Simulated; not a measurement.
# Zn8Li2Er2Ge3, a composed functional: a self-consistent calculation at fixed positions

Program: an electronic-structure code (development build), plane waves with its own PAW datasets. The cell is a stack of two films. It was generated, and needn't be a real material.

## Input

Lengths are in Å, energies in eV and positions fractional. Keys for the starting density, mixing and convergence are left out.

```yaml
crystal:
  lattice:
    - [4.141236, 0.018222, 0.035541]
    - [0.029741, 6.907785, -0.051143]
    - [0.082807, -0.073008, 9.67762]
  atoms:
    - { symbol: Zn, position: [0.621382, 0.016339, 0.121026] }
    - { symbol: Zn, position: [0.11152, 0.240891, 0.101817] }
    - { symbol: Li, position: [0.492491, 0.505644, 0.140459] }
    - { symbol: Li, position: [0.039162, 0.765503, 0.098786] }
    - { symbol: Zn, position: [0.549159, 0.826169, 0.555436] }
    - { symbol: Zn, position: [0.603443, 0.830539, 0.296083] }
    - { symbol: Zn, position: [0.558799, 0.062328, 0.410705] }
    - { symbol: Er, position: [0.521007, 0.414136, 0.573154] }
    - { symbol: Er, position: [0.541334, 0.913166, 0.878194] }
    - { symbol: Ge, position: [0.029191, 0.679125, 0.676357] }
    - { symbol: Ge, position: [0.064969, 0.208025, 0.817906] }
    - { symbol: Ge, position: [0.050492, 0.255344, 0.439786] }
    - { symbol: Zn, position: [0.009657, 0.526333, 0.891256] }
    - { symbol: Zn, position: [0.064898, 0.063922, 0.596513] }
    - { symbol: Zn, position: [0.046781, 0.644904, 0.430934] }
kpoints:
  mp_grid: { grid: [4, 3, 2], shift: [0.0, 0.5, 0.0] }
magnetization:
  spin_polarized: false
scf:
  occupations: { method: gaussian, width: 0.0235 }
  lower_state_search: "off"
hamiltonian:
  pseudopotentials: { kind: paw }
  xc: { exchange: slater, correlation: pbe }
basis:
  ecutwfc: 420
```

## Result

- Free energy: -62205.4570 eV per cell, -4147.0305 eV per atom (its zero depends on the PAW datasets)
- Energy extrapolated to zero smearing: -62205.4467 eV per cell
- Valence electrons: 188
- k-points at the start of the run: 14
- Spin: not polarised

Electrons near each atom are the smooth valence density's integral over a sphere (radii in Å: Zn 1.40, Li 1.40, Er 1.40, Ge 1.40). The spheres may overlap, only waves up to 11 Å⁻¹ are summed, and the values aren't ionic charges.

| Atom | Electrons |
|---|---|
| Zn 1 | 11.59 |
| Zn 2 | 11.07 |
| Li 3 | 2.57 |
| Li 4 | 2.81 |
| Zn 5 | 11.72 |
| Zn 6 | 11.95 |
| Zn 7 | 12.13 |
| Er 8 | 20.20 |
| Er 9 | 20.04 |
| Ge 10 | 13.14 |
| Ge 11 | 12.96 |
| Ge 12 | 13.46 |
| Zn 13 | 11.34 |
| Zn 14 | 11.85 |
| Zn 15 | 11.37 |

Long-wave Fourier components of the smooth valence density, as its integral over the cell times exp(-iG·r), in electrons:

| h k l | d, Å | Re | Im |
|---|---|---|---|
| 0 0 1 | 9.676 | -29.7 | 20.1 |
| 0 1 0 | 6.907 | 19.8 | -1.59 |
| 0 1 -1 | 5.662 | 16.1 | 9.72 |
| 0 1 1 | 5.582 | 9.26 | -11.1 |
| 0 0 2 | 4.838 | 25.3 | 3.32 |
| 1 0 0 | 4.141 | 0.63 | 1.59 |
| 0 1 -2 | 3.991 | 0.95 | -21.6 |
| 0 1 2 | 3.935 | -12.4 | -3.10 |
| 1 0 1 | 3.831 | 12.9 | 13.9 |
| 1 0 -1 | 3.783 | -4.53 | -12.5 |
| 1 1 0 | 3.565 | -44.9 | -6.50 |
| 1 -1 0 | 3.538 | -11.3 | 33.3 |
| 0 2 0 | 3.454 | -2.25 | 3.20 |
| 1 1 1 | 3.353 | -15.0 | 0.84 |

This state isn't known to be the ground state.
